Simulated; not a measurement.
# Ho2Co6B4, PBE +U: a self-consistent calculation at fixed positions

Program: an electronic-structure code (development build), plane waves with its own PAW datasets. The cell matches entry 1510619 of the Crystallography Open Database, at 1.001 times its volume per atom.

## Input

Lengths are in Å, energies in eV and positions fractional. Keys for the starting density, mixing and convergence are left out.

```yaml
crystal:
  lattice:
    - [5.01899516, 0.0, 0.0]
    - [-2.50949758, 4.34658183, 0.0]
    - [0.0, 0.0, 6.04719903]
  atoms:
    - { symbol: Ho, position: [0.0, 0.0, 0.0], spin: 4.0 }
    - { symbol: Ho, position: [0.0, 0.0, 0.5], spin: -4.0 }
    - { symbol: Co, position: [0.5, 0.0, 0.25], spin: 3.0 }
    - { symbol: Co, position: [0.5, 0.0, 0.75], spin: -3.0 }
    - { symbol: Co, position: [0.5, 0.5, 0.25], spin: 3.0 }
    - { symbol: Co, position: [0.5, 0.5, 0.75], spin: -3.0 }
    - { symbol: Co, position: [0.0, 0.5, 0.25], spin: 3.0 }
    - { symbol: Co, position: [0.0, 0.5, 0.75], spin: -3.0 }
    - { symbol: B, position: [0.3333, 0.6667, 0.0] }
    - { symbol: B, position: [0.3333, 0.6667, 0.5] }
    - { symbol: B, position: [0.6666, 0.3333, 0.0] }
    - { symbol: B, position: [0.6666, 0.3333, 0.5] }
kpoints:
  mp_grid: { grid: [4, 4, 3], shift: [0.0, 0.0, 0.5] }
magnetization:
  spin_polarized: true
scf:
  occupations: { method: fermi_dirac }
hamiltonian:
  pseudopotentials: { kind: paw }
  xc: pbe
  hubbard:
    projectors: all-electron-ortho-atomic
    sites:
      - { species: Co, l: d, u_eff: 3.66 }
      - { species: Ho, l: f, u_eff: 3.65 }
basis:
  ecutwfc: 420
```

## Result

- Free energy: -54007.4935 eV per cell, -4500.6245 eV per atom (its zero depends on the PAW datasets)
- Energy extrapolated to zero smearing: -54007.4506 eV per cell
- Valence electrons: 156
- k-points at the start of the run: 26 (the crystal's symmetry wasn't imposed)
- Spin: collinear
- Total spin moment of the cell: about 5.9 μB

Electrons near each atom are the smooth valence density's integral over a sphere (radii in Å: Ho 1.40, Co 1.39, B 1.15). The spheres may overlap, only waves up to 11 Å⁻¹ are summed, and the values aren't ionic charges. The spin moments are the program's own, from other spheres that don't overlap.

| Atom | Electrons | Spin moment, μB |
|---|---|---|
| Ho 1 | 18.87 | 4.04 |
| Ho 2 | 18.87 | 4.04 |
| Co 3 | 17.37 | 1.09 |
| Co 4 | 17.37 | 1.08 |
| Co 5 | 17.35 | -1.16 |
| Co 6 | 17.35 | -1.16 |
| Co 7 | 17.35 | -1.16 |
| Co 8 | 17.35 | -1.16 |
| B 9 | 2.98 | 0.03 |
| B 10 | 2.98 | 0.03 |
| B 11 | 2.98 | 0.03 |
| B 12 | 2.98 | 0.03 |

Long-wave Fourier components of the smooth valence density, as its integral over the cell times exp(-iG·r), in electrons:

| h k l | d, Å | Re | Im |
|---|---|---|---|
| 0 1 0 | 4.347 | -0.35 | 0.00 |
| 1 0 0 | 4.347 | -0.36 | 0.00 |
| 1 -1 0 | 4.347 | -0.36 | 0.00 |
| 0 0 2 | 3.024 | -43.5 | 0.00 |
| 1 1 0 | 2.510 | 4.11 | 0.00 |
| 1 -2 0 | 2.510 | 4.11 | 0.00 |
| 2 -1 0 | 2.510 | 4.23 | 0.00 |
| 0 1 2 | 2.482 | 43.7 | 0.00 |
| 0 1 -2 | 2.482 | 43.7 | 0.00 |
| 1 0 2 | 2.482 | 43.7 | 0.00 |
| 1 0 -2 | 2.482 | 43.7 | 0.00 |
| 1 -1 2 | 2.482 | 43.7 | 0.00 |
| 1 -1 -2 | 2.482 | 43.7 | 0.00 |
| 0 2 0 | 2.173 | 80.2 | 0.00 |

This state isn't known to be the ground state. An open f shell has many self-consistent states, and a run often ends in a higher one.
